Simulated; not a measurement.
# Cd2Hf, PBE: a self-consistent calculation at fixed positions

Program: an electronic-structure code (development build), plane waves with its own PAW datasets. The cell is a known structure type with other elements put in, at an estimated volume. It was generated, and needn't be a real material.

## Input

Lengths are in Å, energies in eV and positions fractional. Keys for the starting density, mixing and convergence are left out.

```yaml
crystal:
  lattice:
    - [-2.23611, 2.23611, 2.803817]
    - [2.23611, -2.23611, 2.803817]
    - [2.23611, 2.23611, -2.803817]
  atoms:
    - { symbol: Cd, position: [0.75, 0.25, 0.5] }
    - { symbol: Cd, position: [0.25, 0.75, 0.5] }
    - { symbol: Hf, position: [0.0, 0.0, 0.0] }
kpoints:
  mp_grid: { grid: [5, 5, 6], shift: [0.5, 0.5, 0.0] }
magnetization:
  spin_polarized: false
scf:
  occupations: { method: fermi_dirac }
  lower_state_search: "off"
hamiltonian:
  pseudopotentials: { kind: paw }
  xc: pbe
basis:
  ecutwfc: 420
```

## Result

- Free energy: -32226.6518 eV per cell, -10742.2173 eV per atom (its zero depends on the PAW datasets)
- Energy extrapolated to zero smearing: -32226.6270 eV per cell
- Valence electrons: 66
- k-points at the start of the run: 48
- Spin: not polarised

Electrons near each atom are the smooth valence density's integral over a sphere (radii in Å: Cd 1.40, Hf 1.40). The spheres may overlap, only waves up to 11 Å⁻¹ are summed, and the values aren't ionic charges.

| Atom | Electrons |
|---|---|
| Cd 1 | 19.29 |
| Cd 2 | 19.29 |
| Hf 3 | 24.40 |

Long-wave Fourier components of the smooth valence density, as its integral over the cell times exp(-iG·r), in electrons:

| h k l | d, Å | Re | Im |
|---|---|---|---|
| 0 1 0 | 3.496 | 19.0 | 0.00 |
| 0 1 -1 | 3.496 | 19.0 | 0.00 |
| 1 0 0 | 3.496 | 19.0 | 0.00 |
| 1 0 -1 | 3.496 | 19.0 | 0.00 |
| 0 0 1 | 3.162 | -9.80 | 0.00 |
| 1 -1 0 | 3.162 | -9.80 | 0.00 |
| 1 1 -1 | 2.804 | -8.95 | 0.00 |
| 1 -1 1 | 2.236 | 34.5 | 0.00 |
| 1 -1 -1 | 2.236 | 34.5 | 0.00 |
| 0 2 -1 | 2.098 | 32.3 | 0.00 |
| 1 1 0 | 2.098 | 32.3 | 0.00 |
| 1 1 -2 | 2.098 | 32.3 | 0.00 |
| 2 0 -1 | 2.098 | 32.3 | 0.00 |
| 0 1 1 | 1.884 | 11.2 | 0.00 |

This state isn't known to be the ground state.
